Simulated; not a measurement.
# B6Cr2HoNa2TeC2, PBE: a self-consistent calculation at fixed positions

Program: an electronic-structure code (development build), plane waves with its own PAW datasets. The cell is a stack of two films. It was generated, and needn't be a real material.

## Input

Lengths are in Å, energies in eV and positions fractional. Keys for the starting density, mixing and convergence are left out.

```yaml
crystal:
  lattice:
    - [5.245717, 0.052727, -0.015811]
    - [-1.696057, -4.962907, 0.014075]
    - [-0.022596, -0.01372, 7.512408]
  atoms:
    - { symbol: B, position: [0.172775, 0.456377, 0.376493] }
    - { symbol: B, position: [0.699463, 0.981498, 0.380348] }
    - { symbol: B, position: [0.176379, 0.510093, 0.126987] }
    - { symbol: B, position: [0.635834, 0.97956, 0.120314] }
    - { symbol: Cr, position: [0.040604, 0.117407, 0.186253] }
    - { symbol: Cr, position: [0.301569, 0.838779, 0.31135] }
    - { symbol: Ho, position: [0.678199, 0.482613, 0.253907] }
    - { symbol: B, position: [0.372384, 0.067432, 0.042872] }
    - { symbol: B, position: [0.078564, 0.764806, 0.039703] }
    - { symbol: Na, position: [0.890796, 0.044627, 0.861263] }
    - { symbol: Na, position: [0.378816, 0.544328, 0.857146] }
    - { symbol: Te, position: [0.393259, 0.03614, 0.604107] }
    - { symbol: C, position: [0.785231, 0.434565, 0.601716] }
    - { symbol: C, position: [0.981811, 0.641073, 0.603944] }
kpoints:
  mp_grid: { grid: [4, 4, 3], shift: [0.5, 0.5, 0.5] }
magnetization:
  spin_polarized: false
scf:
  occupations: { method: fermi_dirac }
  lower_state_search: "off"
hamiltonian:
  pseudopotentials: { kind: paw }
  xc: pbe
basis:
  ecutwfc: 420
```

## Result

- Free energy: -29453.6709 eV per cell, -2103.8336 eV per atom (its zero depends on the PAW datasets)
- Energy extrapolated to zero smearing: -29453.2627 eV per cell
- Valence electrons: 109
- k-points at the start of the run: 24
- Spin: not polarised

Electrons near each atom are the smooth valence density's integral over a sphere (radii in Å: B 1.15, Cr 1.40, Ho 1.40, Na 1.40, Te 1.40, C 1.06). The spheres may overlap, only waves up to 11 Å⁻¹ are summed, and the values aren't ionic charges.

| Atom | Electrons |
|---|---|
| B 1 | 2.75 |
| B 2 | 2.71 |
| B 3 | 3.14 |
| B 4 | 3.01 |
| Cr 5 | 14.09 |
| Cr 6 | 14.32 |
| Ho 7 | 19.01 |
| B 8 | 2.98 |
| B 9 | 2.96 |
| Na 10 | 8.49 |
| Na 11 | 8.39 |
| Te 12 | 14.17 |
| C 13 | 4.27 |
| C 14 | 4.23 |

Long-wave Fourier components of the smooth valence density, as its integral over the cell times exp(-iG·r), in electrons:

| h k l | d, Å | Re | Im |
|---|---|---|---|
| 0 0 1 | 7.512 | -1.83 | -26.0 |
| 1 0 0 | 4.947 | -5.13 | -6.33 |
| 0 1 0 | 4.946 | 7.54 | -0.03 |
| 1 -1 0 | 4.282 | -2.92 | -10.9 |
| 1 0 -1 | 4.140 | 6.13 | 5.68 |
| 0 1 1 | 4.138 | -0.57 | 2.85 |
| 0 1 -1 | 4.124 | -3.10 | -10.3 |
| 1 0 1 | 4.123 | 14.5 | 0.13 |
| 0 0 2 | 3.756 | -25.6 | -3.42 |
| 1 -1 -1 | 3.731 | 27.7 | 20.0 |
| 1 -1 1 | 3.709 | 8.23 | 15.5 |
| 1 1 0 | 3.029 | 17.0 | -20.6 |
| 1 0 -2 | 2.998 | 0.95 | -2.04 |
| 0 1 2 | 2.996 | -2.28 | -7.61 |

This state isn't known to be the ground state.
